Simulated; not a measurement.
# NaScTe2, r2SCAN: a self-consistent calculation at fixed positions

Program: an electronic-structure code (development build), plane waves with its own PAW datasets. The cell is strained, with displaced atoms. It was generated, and needn't be a real material.

## Input

Lengths are in Å, energies in eV and positions fractional. Keys for the starting density, mixing and convergence are left out.

```yaml
crystal:
  lattice:
    - [4.363679, 0.053077, -0.035972]
    - [-2.135873, 3.743306, -0.003661]
    - [-2.230521, 1.185602, 7.637916]
  atoms:
    - { symbol: Na, position: [0.971685, 0.993639, 0.013092] }
    - { symbol: Sc, position: [0.530809, 0.526726, 0.495184] }
    - { symbol: Te, position: [0.277835, 0.809896, 0.740439] }
    - { symbol: Te, position: [0.730945, 0.219867, 0.268283] }
kpoints:
  mp_grid: { grid: [5, 5, 3], shift: [0.0, 0.5, 0.0] }
magnetization:
  spin_polarized: false
scf:
  occupations: { method: fermi_dirac }
  lower_state_search: "off"
hamiltonian:
  pseudopotentials: { kind: paw }
  xc: r2scan
basis:
  ecutwfc: 500
```

## Result

- Free energy: -17624.1757 eV per cell, -4406.0439 eV per atom (its zero depends on the PAW datasets)
- Energy extrapolated to zero smearing: -17624.1754 eV per cell
- Valence electrons: 52
- k-points at the start of the run: 38
- Spin: not polarised

Electrons near each atom are the smooth valence density's integral over a sphere (radii in Å: Na 1.40, Sc 1.40, Te 1.40). The spheres may overlap, only waves up to 11 Å⁻¹ are summed, and the values aren't ionic charges.

| Atom | Electrons |
|---|---|
| Na 1 | 8.21 |
| Sc 2 | 9.20 |
| Te 3 | 14.16 |
| Te 4 | 14.21 |

Long-wave Fourier components of the smooth valence density, as its integral over the cell times exp(-iG·r), in electrons:

| h k l | d, Å | Re | Im |
|---|---|---|---|
| 0 0 1 | 7.626 | -3.96 | -0.88 |
| 0 0 2 | 3.813 | -7.83 | 0.47 |
| 1 0 0 | 3.752 | -3.39 | 2.78 |
| 0 1 0 | 3.725 | 6.23 | 0.91 |
| 1 -1 -1 | 3.693 | -1.29 | 1.86 |
| 1 0 -1 | 3.642 | -7.53 | 0.24 |
| 0 1 1 | 3.568 | -7.06 | 1.29 |
| 1 -1 0 | 3.543 | -7.30 | -0.62 |
| 0 1 -1 | 3.163 | 31.3 | -1.64 |
| 1 0 1 | 3.145 | 32.6 | -1.47 |
| 1 -1 -2 | 3.140 | 32.2 | 3.81 |
| 1 0 -2 | 2.960 | 6.22 | 3.94 |
| 0 1 2 | 2.893 | -1.41 | 0.14 |
| 1 -1 1 | 2.882 | 4.56 | 0.52 |

This state isn't known to be the ground state.
